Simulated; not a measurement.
# Yb2N2, r2SCAN: a self-consistent calculation at fixed positions

Program: an electronic-structure code (development build), plane waves with its own PAW datasets. The cell is strained, with displaced atoms. It was generated, and needn't be a real material.

## Input

Lengths are in Å, energies in eV and positions fractional. Keys for the starting density, mixing and convergence are left out.

```yaml
crystal:
  lattice:
    - [-2.309209, 4.736959, 2.353376]
    - [2.362147, 0.014435, 2.377444]
    - [2.378478, 2.404062, -0.001895]
  atoms:
    - { symbol: Yb, position: [0.996982, 0.052287, 0.908498], spin: 1.0 }
    - { symbol: Yb, position: [0.4942, 0.443174, 0.020053], spin: 1.0 }
    - { symbol: "N", position: [0.232004, 0.777706, 0.509203] }
    - { symbol: "N", position: [0.735844, 0.242628, 0.50885] }
kpoints:
  mp_grid: { grid: [4, 6, 6], shift: [0.5, 0.0, 0.5] }
magnetization:
  spin_polarized: true
scf:
  occupations: { method: methfessel_paxton, width: 0.0628 }
hamiltonian:
  pseudopotentials: { kind: paw }
  xc: r2scan
basis:
  ecutwfc: 500
```

## Result

- Free energy: -28387.1324 eV per cell, -7096.7831 eV per atom (its zero depends on the PAW datasets)
- Energy extrapolated to zero smearing: -28387.1327 eV per cell
- Valence electrons: 58
- k-points at the start of the run: 72
- Spin: collinear
- Total spin moment of the cell: about 2.0 μB

Electrons near each atom are the smooth valence density's integral over a sphere (radii in Å: Yb 1.40, N 1.02). The spheres may overlap, only waves up to 11 Å⁻¹ are summed, and the values aren't ionic charges. The spin moments are the program's own, from other spheres that don't overlap.

| Atom | Electrons | Spin moment, μB |
|---|---|---|
| Yb 1 | 22.31 | 0.88 |
| Yb 2 | 22.25 | 0.87 |
| N 3 | 4.97 | 0.08 |
| N 4 | 4.94 | 0.09 |

Long-wave Fourier components of the smooth valence density, as its integral over the cell times exp(-iG·r), in electrons:

| h k l | d, Å | Re | Im |
|---|---|---|---|
| 1 0 0 | 5.423 | 0.12 | -0.35 |
| 1 0 1 | 2.887 | -2.74 | 10.4 |
| 0 1 0 | 2.864 | 0.91 | -10.7 |
| 0 1 1 | 2.863 | -0.83 | 0.33 |
| 0 0 1 | 2.755 | 21.8 | 6.87 |
| 1 1 1 | 2.752 | 23.3 | 8.28 |
| 1 -1 0 | 2.730 | 22.7 | -0.68 |
| 2 0 0 | 2.712 | 24.2 | 0.40 |
| 2 0 1 | 2.382 | 30.8 | 8.04 |
| 1 1 0 | 2.372 | 31.5 | 1.29 |
| 1 -1 -1 | 2.357 | 32.2 | -4.49 |
| 2 1 1 | 2.182 | 0.48 | -0.20 |
| 1 0 -1 | 2.174 | -1.80 | -8.84 |
| 2 -1 0 | 2.160 | -0.98 | 7.97 |

This state isn't known to be the ground state.
